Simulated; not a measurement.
# Nd2Tl6, PBE +U: a self-consistent calculation at fixed positions

Program: an electronic-structure code (development build), plane waves with its own PAW datasets. The cell matches entry 1523452 of the Crystallography Open Database, at 1.048 times its volume per atom.

## Input

Lengths are in Å, energies in eV and positions fractional. Keys for the starting density, mixing and convergence are left out.

```yaml
crystal:
  lattice:
    - [9.62360707, 0.0, 0.0]
    - [0.0, 4.81180353, 0.0]
    - [0.0, 0.0, 4.81180353]
  atoms:
    - { symbol: Nd, position: [0.0, 0.0, 0.0], spin: 3.0 }
    - { symbol: Nd, position: [0.5, 0.0, 0.0], spin: -3.0 }
    - { symbol: Tl, position: [0.0, 0.5, 0.5] }
    - { symbol: Tl, position: [0.5, 0.5, 0.5] }
    - { symbol: Tl, position: [0.25, 0.0, 0.5] }
    - { symbol: Tl, position: [0.75, 0.0, 0.5] }
    - { symbol: Tl, position: [0.25, 0.5, 0.0] }
    - { symbol: Tl, position: [0.75, 0.5, 0.0] }
kpoints:
  mp_grid: { grid: [2, 4, 4], shift: [0.0, 0.0, 0.0] }
magnetization:
  spin_polarized: true
scf:
  occupations: { method: fermi_dirac }
hamiltonian:
  pseudopotentials: { kind: paw }
  xc: pbe
  hubbard:
    projectors: all-electron-ortho-atomic
    sites: [{ species: Nd, l: f, u_eff: 2.65 }]
basis:
  ecutwfc: 420
```

## Result

- Free energy: -83328.5592 eV per cell, -10416.0699 eV per atom (its zero depends on the PAW datasets)
- Energy extrapolated to zero smearing: -83328.4625 eV per cell
- Valence electrons: 106
- k-points at the start of the run: 20 (the crystal's symmetry wasn't imposed)
- Spin: collinear
- Total spin moment of the cell: about 0.0 μB

Electrons near each atom are the smooth valence density's integral over a sphere (radii in Å: Nd 1.40, Tl 1.40). The spheres may overlap, only waves up to 11 Å⁻¹ are summed, and the values aren't ionic charges. The spin moments are the program's own, from other spheres that don't overlap.

| Atom | Electrons | Spin moment, μB |
|---|---|---|
| Nd 1 | 11.52 | 3.38 |
| Nd 2 | 11.52 | -3.38 |
| Tl 3 | 11.32 | 0.01 |
| Tl 4 | 11.32 | -0.01 |
| Tl 5 | 11.31 | 0.00 |
| Tl 6 | 11.31 | 0.00 |
| Tl 7 | 11.31 | 0.00 |
| Tl 8 | 11.31 | 0.00 |

Long-wave Fourier components of the smooth valence density, as its integral over the cell times exp(-iG·r), in electrons:

| h k l | d, Å | Re | Im |
|---|---|---|---|
| 2 0 0 | 4.812 | 0.20 | 0.00 |
| 0 0 1 | 4.812 | 0.19 | 0.00 |
| 0 1 0 | 4.812 | 0.19 | 0.00 |
| 2 0 1 | 3.402 | -0.67 | 0.00 |
| 2 0 -1 | 3.402 | -0.67 | 0.00 |
| 2 1 0 | 3.402 | -0.67 | 0.00 |
| 2 -1 0 | 3.402 | -0.67 | 0.00 |
| 0 1 1 | 3.402 | -0.67 | 0.00 |
| 0 1 -1 | 3.402 | -0.67 | 0.00 |
| 2 1 1 | 2.778 | 49.6 | 0.00 |
| 2 1 -1 | 2.778 | 49.6 | 0.00 |
| 2 -1 1 | 2.778 | 49.6 | 0.00 |
| 2 -1 -1 | 2.778 | 49.6 | 0.00 |
| 4 0 0 | 2.406 | 40.6 | 0.00 |

This state isn't known to be the ground state. An open f shell has many self-consistent states, and a run often ends in a higher one.
